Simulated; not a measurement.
# Cd2Pr, PBE: a self-consistent calculation at fixed positions

Program: an electronic-structure code (development build), plane waves with its own PAW datasets. The cell is strained, with displaced atoms. It was generated, and needn't be a real material.

## Input

Lengths are in Å, energies in eV and positions fractional. Keys for the starting density, mixing and convergence are left out.

```yaml
crystal:
  lattice:
    - [5.015528, -0.000412, 0.002048]
    - [-2.50812, 4.348189, 0.002537]
    - [0.001399, 0.002809, 3.430201]
  atoms:
    - { symbol: Cd, position: [0.329342, 0.664259, 0.411102], spin: 0.0 }
    - { symbol: Cd, position: [0.676712, 0.315419, 0.555185], spin: 0.0 }
    - { symbol: Pr, position: [0.981164, 0.99899, 0.026163], spin: 2.0 }
kpoints:
  mp_grid: { grid: [4, 4, 5], shift: [0.5, 0.5, 0.0] }
magnetization:
  spin_polarized: true
scf:
  occupations: { method: cold, width: 0.1325 }
hamiltonian:
  pseudopotentials: { kind: paw }
  xc: pbe
basis:
  ecutwfc: 420
```

## Result

- Free energy: -23444.1844 eV per cell, -7814.7281 eV per atom (its zero depends on the PAW datasets)
- Energy extrapolated to zero smearing: -23444.1866 eV per cell
- Valence electrons: 53
- k-points at the start of the run: 40
- Spin: collinear
- Total spin moment of the cell: about 2.5 μB

Electrons near each atom are the smooth valence density's integral over a sphere (radii in Å: Cd 1.40, Pr 1.40). The spheres may overlap, only waves up to 11 Å⁻¹ are summed, and the values aren't ionic charges. The spin moments are the program's own, from other spheres that don't overlap.

| Atom | Electrons | Spin moment, μB |
|---|---|---|
| Cd 1 | 18.83 | 0.01 |
| Cd 2 | 18.82 | 0.01 |
| Pr 3 | 10.49 | 2.30 |

Long-wave Fourier components of the smooth valence density, as its integral over the cell times exp(-iG·r), in electrons:

| h k l | d, Å | Re | Im |
|---|---|---|---|
| 0 1 0 | 4.348 | -6.53 | -0.91 |
| 1 -1 0 | 4.345 | -10.5 | 2.52 |
| 1 0 0 | 4.344 | -6.75 | 1.29 |
| 0 0 1 | 3.430 | -19.6 | -3.89 |
| 0 1 1 | 2.695 | 24.3 | 2.61 |
| 1 0 1 | 2.694 | 5.41 | -0.17 |
| 1 -1 -1 | 2.692 | 8.55 | 0.53 |
| 1 -1 1 | 2.692 | 26.5 | 0.23 |
| 0 1 -1 | 2.691 | 5.22 | 0.79 |
| 1 0 -1 | 2.690 | 24.3 | -1.17 |
| 1 -2 0 | 2.510 | 27.0 | -2.93 |
| 1 1 0 | 2.510 | 27.5 | 1.57 |
| 2 -1 0 | 2.508 | 27.1 | -1.39 |
| 0 2 0 | 2.174 | -8.52 | -1.45 |

This state isn't known to be the ground state. An open f shell has many self-consistent states, and a run often ends in a higher one.
